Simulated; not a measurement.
# B3N6NaSr4O, PBE: a self-consistent calculation at fixed positions

Program: an electronic-structure code (development build), plane waves with its own PAW datasets. The cell is a crystal's, with a point defect. It was generated, and needn't be a real material.

## Input

Lengths are in Å, energies in eV and positions fractional. Keys for the starting density, mixing and convergence are left out.

```yaml
crystal:
  lattice:
    - [-3.639196, 3.657576, 3.875901]
    - [3.644552, -3.56196, 3.785641]
    - [3.79272, 3.715484, -3.780285]
  atoms:
    - { symbol: B, position: [0.979895, 0.482557, 0.47817] }
    - { symbol: B, position: [0.503418, 0.001489, 0.507967] }
    - { symbol: B, position: [0.474352, 0.484235, 0.001694] }
    - { symbol: "N", position: [0.011086, 0.32993, 0.338029] }
    - { symbol: "N", position: [0.307788, 0.994771, 0.31706] }
    - { symbol: "N", position: [0.988209, 0.650133, 0.665726] }
    - { symbol: "N", position: [0.678456, 0.015626, 0.666408] }
    - { symbol: "N", position: [0.328987, 0.332175, 0.009321] }
    - { symbol: "N", position: [0.704363, 0.689989, 0.01953] }
    - { symbol: Na, position: [0.985664, 0.97907, 0.985779] }
    - { symbol: Sr, position: [0.479939, 0.4744, 0.491038] }
    - { symbol: Sr, position: [0.508032, 0.997395, 0.999423] }
    - { symbol: Sr, position: [0.975316, 0.978974, 0.475732] }
    - { symbol: Sr, position: [0.99976, 0.49057, 0.99107] }
    - { symbol: O, position: [0.493744, 0.29764, 0.783863] }
kpoints:
  mp_grid: { grid: [4, 4, 4], shift: [0.0, 0.5, 0.5] }
magnetization:
  spin_polarized: false
scf:
  occupations: { method: fermi_dirac }
  lower_state_search: "off"
hamiltonian:
  pseudopotentials: { kind: paw }
  xc: pbe
basis:
  ecutwfc: 420
```

## Result

- Free energy: -19009.0483 eV per cell, -1267.2699 eV per atom (its zero depends on the PAW datasets)
- Energy extrapolated to zero smearing: -19008.9241 eV per cell
- Valence electrons: 94
- k-points at the start of the run: 32
- Spin: not polarised

Electrons near each atom are the smooth valence density's integral over a sphere (radii in Å: B 1.15, N 1.02, Na 1.40, Sr 1.40, O 0.95). The spheres may overlap, only waves up to 11 Å⁻¹ are summed, and the values aren't ionic charges.

| Atom | Electrons |
|---|---|
| B 1 | 5.13 |
| B 2 | 4.87 |
| B 3 | 4.83 |
| N 4 | 5.28 |
| N 5 | 5.01 |
| N 6 | 5.13 |
| N 7 | 5.30 |
| N 8 | 5.31 |
| N 9 | 4.79 |
| Na 10 | 8.56 |
| Sr 11 | 8.12 |
| Sr 12 | 8.07 |
| Sr 13 | 8.12 |
| Sr 14 | 8.13 |
| O 15 | 5.62 |

Long-wave Fourier components of the smooth valence density, as its integral over the cell times exp(-iG·r), in electrons:

| h k l | d, Å | Re | Im |
|---|---|---|---|
| 1 0 0 | 5.378 | 2.43 | 1.28 |
| 0 0 1 | 5.344 | 7.10 | 3.81 |
| 0 1 0 | 5.336 | 4.47 | -5.63 |
| 1 0 -1 | 5.332 | 5.82 | 5.46 |
| 0 1 -1 | 5.243 | 0.54 | 2.39 |
| 1 -1 0 | 5.127 | 8.17 | -4.97 |
| 1 1 -1 | 3.830 | 5.15 | 0.21 |
| 1 -1 -1 | 3.716 | -3.18 | -0.34 |
| 1 -1 1 | 3.683 | 5.45 | -1.78 |
| 1 1 0 | 3.141 | -5.78 | 9.35 |
| 0 1 1 | 3.102 | 0.24 | -0.99 |
| 1 0 1 | 3.101 | -6.75 | -4.10 |
| 2 0 -1 | 3.094 | -3.58 | -5.31 |
| 1 1 -2 | 3.086 | -5.83 | -2.52 |

This state isn't known to be the ground state.
